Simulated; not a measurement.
# H12B4, PBE: a self-consistent calculation at fixed positions

Program: an electronic-structure code (development build), plane waves with its own PAW datasets. The cell is strained, with displaced atoms. It was generated, and needn't be a real material.

## Input

Lengths are in Å, energies in eV and positions fractional. Keys for the starting density, mixing and convergence are left out.

```yaml
crystal:
  lattice:
    - [4.536248, -0.001684, 0.059595]
    - [-0.002486, 6.714646, -0.120621]
    - [-1.501931, -0.102287, 5.315566]
  atoms:
    - { symbol: H, position: [0.208671, 0.507822, 0.79565] }
    - { symbol: H, position: [0.307025, 0.997381, 0.68643] }
    - { symbol: H, position: [0.803896, 0.509102, 0.188288] }
    - { symbol: H, position: [0.702214, 0.99137, 0.308271] }
    - { symbol: H, position: [0.11568, 0.379491, 0.470426] }
    - { symbol: H, position: [0.38663, 0.874744, 0.024576] }
    - { symbol: H, position: [0.870434, 0.622961, 0.526431] }
    - { symbol: H, position: [0.620398, 0.129831, 0.98727] }
    - { symbol: H, position: [0.79412, 0.339256, 0.660736] }
    - { symbol: H, position: [0.698596, 0.862951, 0.823279] }
    - { symbol: H, position: [0.210945, 0.64361, 0.327605] }
    - { symbol: H, position: [0.310477, 0.14107, 0.173522] }
    - { symbol: B, position: [0.004603, 0.467803, 0.632284] }
    - { symbol: B, position: [0.476969, 0.954924, 0.844277] }
    - { symbol: B, position: [0.998842, 0.539465, 0.370598] }
    - { symbol: B, position: [0.509021, 0.043917, 0.147066] }
kpoints:
  mp_grid: { grid: [4, 3, 4], shift: [0.0, 0.0, 0.5] }
magnetization:
  spin_polarized: true
scf:
  occupations: { method: fermi_dirac }
hamiltonian:
  pseudopotentials: { kind: paw }
  xc: pbe
basis:
  ecutwfc: 420
```

## Result

- Free energy: -813.4345 eV per cell, -50.8397 eV per atom (its zero depends on the PAW datasets)
- Energy extrapolated to zero smearing: -813.4345 eV per cell
- Valence electrons: 24
- k-points at the start of the run: 24
- Spin: collinear, with every site's spin moment under 0.01 μB

Electrons near each atom are the smooth valence density's integral over a sphere (radii in Å: H 0.66, B 1.15). The spheres may overlap, only waves up to 11 Å⁻¹ are summed, and the values aren't ionic charges.

| Atom | Electrons |
|---|---|
| H 1 | 0.84 |
| H 2 | 0.91 |
| H 3 | 0.81 |
| H 4 | 0.83 |
| H 5 | 0.81 |
| H 6 | 0.78 |
| H 7 | 0.80 |
| H 8 | 0.75 |
| H 9 | 0.70 |
| H 10 | 0.78 |
| H 11 | 0.74 |
| H 12 | 0.83 |
| B 13 | 3.77 |
| B 14 | 3.62 |
| B 15 | 3.80 |
| B 16 | 3.70 |

Long-wave Fourier components of the smooth valence density, as its integral over the cell times exp(-iG·r), in electrons:

| h k l | d, Å | Re | Im |
|---|---|---|---|
| 0 1 0 | 6.711 | 0.01 | 0.20 |
| 0 0 1 | 5.332 | -0.59 | -0.02 |
| 1 0 0 | 4.381 | -0.21 | -0.14 |
| 0 1 -1 | 4.253 | 7.09 | -0.11 |
| 0 1 1 | 4.101 | 6.49 | -0.03 |
| 1 0 -1 | 3.921 | -7.24 | -0.01 |
| 1 -1 0 | 3.687 | -10.2 | -0.05 |
| 1 1 0 | 3.651 | -9.80 | 0.06 |
| 1 1 -1 | 3.412 | -1.51 | -0.21 |
| 1 -1 -1 | 3.359 | 1.95 | -0.07 |
| 0 2 0 | 3.356 | 8.26 | -0.23 |
| 1 0 1 | 3.022 | -5.10 | -0.02 |
| 0 2 -1 | 2.889 | 3.63 | -0.06 |
| 0 2 1 | 2.793 | -4.27 | -0.04 |

This state isn't known to be the ground state.
